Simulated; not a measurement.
# CrB2, a composed functional: a self-consistent calculation at fixed positions

Program: an electronic-structure code (development build), plane waves with its own PAW datasets. The cell is a known structure type with other elements put in, at an estimated volume. It was generated, and needn't be a real material.

## Input

Lengths are in Å, energies in eV and positions fractional. Keys for the starting density, mixing and convergence are left out.

```yaml
crystal:
  lattice:
    - [1.51723, 2.627918, 0.0]
    - [-1.51723, 2.627918, 0.0]
    - [0.0, 0.0, 3.381938]
  atoms:
    - { symbol: Cr, position: [0.0, 0.0, 0.0], spin: 3.0 }
    - { symbol: B, position: [0.3333, 0.3334, 0.5] }
    - { symbol: B, position: [0.6666, 0.6667, 0.5] }
kpoints:
  mp_grid: { grid: [7, 7, 5], shift: [0, 0, 0] }
magnetization:
  spin_polarized: true
scf:
  occupations: { method: gaussian, width: 0.033 }
hamiltonian:
  pseudopotentials: { kind: paw }
  xc:
    exchange: hjs_pbesol
    correlation: pbesol
    exx: { coeff: 0.267, omega: 0.199 }
basis:
  ecutwfc: 420
```

## Result

- Free energy: -3665.0185 eV per cell, -1221.6728 eV per atom (its zero depends on the PAW datasets)
- Energy extrapolated to zero smearing: -3665.0184 eV per cell
- Valence electrons: 20
- k-points at the start of the run: 48
- Spin: collinear
- Total spin moment of the cell: about 2.5 μB

Electrons near each atom are the smooth valence density's integral over a sphere (radii in Å: Cr 1.40, B 1.15). The spheres may overlap, only waves up to 11 Å⁻¹ are summed, and the values aren't ionic charges. The spin moments are the program's own, from other spheres that don't overlap.

| Atom | Electrons | Spin moment, μB |
|---|---|---|
| Cr 1 | 13.44 | 2.63 |
| B 2 | 3.27 | -0.09 |
| B 3 | 3.27 | -0.09 |

Long-wave Fourier components of the smooth valence density, as its integral over the cell times exp(-iG·r), in electrons:

| h k l | d, Å | Re | Im |
|---|---|---|---|
| 0 0 1 | 3.382 | 6.82 | 0.00 |
| 0 1 0 | 2.628 | 7.36 | 0.00 |
| 1 0 0 | 2.628 | 7.36 | 0.00 |
| 1 1 0 | 2.628 | 7.36 | 0.00 |
| 0 1 1 | 2.075 | 7.44 | 0.00 |
| 0 1 -1 | 2.075 | 7.44 | 0.00 |
| 1 0 1 | 2.075 | 7.44 | 0.00 |
| 1 0 -1 | 2.075 | 7.44 | 0.00 |
| 1 1 1 | 2.075 | 7.44 | 0.00 |
| 1 1 -1 | 2.075 | 7.44 | 0.00 |
| 0 0 2 | 1.691 | 5.94 | 0.00 |
| 1 -1 0 | 1.517 | 4.59 | 0.00 |
| 1 2 0 | 1.517 | 4.59 | 0.00 |
| 2 1 0 | 1.517 | 4.59 | 0.00 |

This state isn't known to be the ground state.
